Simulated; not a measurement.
# Lu2, PBE with spin-orbit coupling: a self-consistent calculation at fixed positions

Program: an electronic-structure code (development build), plane waves with its own PAW datasets. The cell matches entry 1538083 of the Crystallography Open Database, at 1.006 times its volume per atom.

## Input

Lengths are in Å, energies in eV and positions fractional. Keys for the starting density, mixing and convergence are left out.

```yaml
crystal:
  lattice:
    - [1.758686, 3.046131, 0.0]
    - [-1.758686, 3.046131, 0.0]
    - [0.0, 0.0, 5.57845]
  atoms:
    - { symbol: Lu, position: [0.3333, 0.3334, 0.25] }
    - { symbol: Lu, position: [0.6666, 0.6667, 0.75] }
kpoints:
  mp_grid: { grid: [6, 6, 3], shift: [0.0, 0.0, 0.5] }
magnetization:
  noncollinear: true
  spin_orbit: true
scf:
  occupations: { method: fermi_dirac }
hamiltonian:
  pseudopotentials: { kind: paw_fr }
  xc: pbe
basis:
  ecutwfc: 420
```

## Result

- Free energy: -29499.2067 eV per cell, -14749.6034 eV per atom (its zero depends on the PAW datasets)
- Energy extrapolated to zero smearing: -29499.1578 eV per cell
- Valence electrons: 50
- k-points at the start of the run: 26
- Spin: spinor wavefunctions, with every site's spin moment under 0.01 μB

Electrons near each atom are the smooth valence density's integral over a sphere (radii in Å: Lu 1.40). The spheres may overlap, only waves up to 11 Å⁻¹ are summed, and the values aren't ionic charges.

| Atom | Electrons |
|---|---|
| Lu 1 | 22.84 |
| Lu 2 | 22.84 |

Long-wave Fourier components of the smooth valence density, as its integral over the cell times exp(-iG·r), in electrons:

| h k l | d, Å | Re | Im |
|---|---|---|---|
| 0 1 0 | 3.046 | -17.3 | 0.01 |
| 1 0 0 | 3.046 | -17.3 | -0.01 |
| 1 1 0 | 3.046 | -17.3 | 0.00 |
| 0 0 2 | 2.789 | -32.7 | 0.00 |
| 1 0 1 | 2.674 | -27.6 | -0.01 |
| 1 0 -1 | 2.674 | 27.6 | 0.01 |
| 0 1 1 | 2.674 | -27.6 | 0.01 |
| 0 1 -1 | 2.674 | 27.6 | -0.01 |
| 1 1 1 | 2.674 | 27.6 | 0.00 |
| 1 1 -1 | 2.674 | -27.6 | 0.00 |
| 1 0 2 | 2.057 | 13.0 | 0.00 |
| 1 0 -2 | 2.057 | 13.0 | 0.00 |
| 0 1 2 | 2.057 | 13.0 | 0.00 |
| 0 1 -2 | 2.057 | 13.0 | 0.00 |

This state isn't known to be the ground state.
